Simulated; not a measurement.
# Ba2Hg, a composed functional: a self-consistent calculation at fixed positions

Program: an electronic-structure code (development build), plane waves with its own PAW datasets. The cell matches entry 1542139 of the Crystallography Open Database, at 1.018 times its volume per atom.

## Input

Lengths are in Å, energies in eV and positions fractional. Keys for the starting density, mixing and convergence are left out.

```yaml
crystal:
  lattice:
    - [0.0, 4.225772, 0.0]
    - [4.225772, 0.0, 0.0]
    - [2.112886, 2.112886, -7.641604]
  atoms:
    - { symbol: Ba, position: [0.37, 0.37, 0.26] }
    - { symbol: Ba, position: [0.63, 0.63, 0.74] }
    - { symbol: Hg, position: [0.0, 0.0, 0.0] }
kpoints:
  mp_grid: { grid: [5, 5, 3], shift: [0.0, 0.0, 0.5] }
magnetization:
  spin_polarized: false
scf:
  occupations: { method: cold, width: 0.027 }
  lower_state_search: "off"
hamiltonian:
  pseudopotentials: { kind: paw }
  xc: { exchange: r2scan, correlation: pbesol }
basis:
  ecutwfc: 500
```

## Result

- Free energy: -25792.1998 eV per cell, -8597.3999 eV per atom (its zero depends on the PAW datasets)
- Energy extrapolated to zero smearing: -25792.1997 eV per cell
- Valence electrons: 40
- k-points at the start of the run: 24
- Spin: not polarised

Electrons near each atom are the smooth valence density's integral over a sphere (radii in Å: Ba 1.40, Hg 1.40). The spheres may overlap, only waves up to 11 Å⁻¹ are summed, and the values aren't ionic charges.

| Atom | Electrons |
|---|---|
| Ba 1 | 7.34 |
| Ba 2 | 7.34 |
| Hg 3 | 18.60 |

Long-wave Fourier components of the smooth valence density, as its integral over the cell times exp(-iG·r), in electrons:

| h k l | d, Å | Re | Im |
|---|---|---|---|
| 0 0 1 | 7.642 | 17.5 | 0.00 |
| 0 1 0 | 4.073 | 8.27 | 0.00 |
| 0 1 1 | 4.073 | 8.28 | 0.00 |
| 1 0 0 | 4.073 | 8.27 | 0.00 |
| 1 0 1 | 4.073 | 8.28 | 0.00 |
| 0 0 2 | 3.821 | 5.21 | 0.00 |
| 0 1 2 | 3.252 | 19.2 | 0.00 |
| 0 1 -1 | 3.252 | 19.2 | 0.00 |
| 1 0 2 | 3.252 | 19.2 | 0.00 |
| 1 0 -1 | 3.252 | 19.2 | 0.00 |
| 1 1 1 | 2.988 | 19.3 | 0.00 |
| 1 -1 0 | 2.988 | 19.3 | 0.00 |
| 1 1 0 | 2.783 | 11.1 | 0.00 |
| 1 1 2 | 2.783 | 11.2 | 0.00 |

This state isn't known to be the ground state.
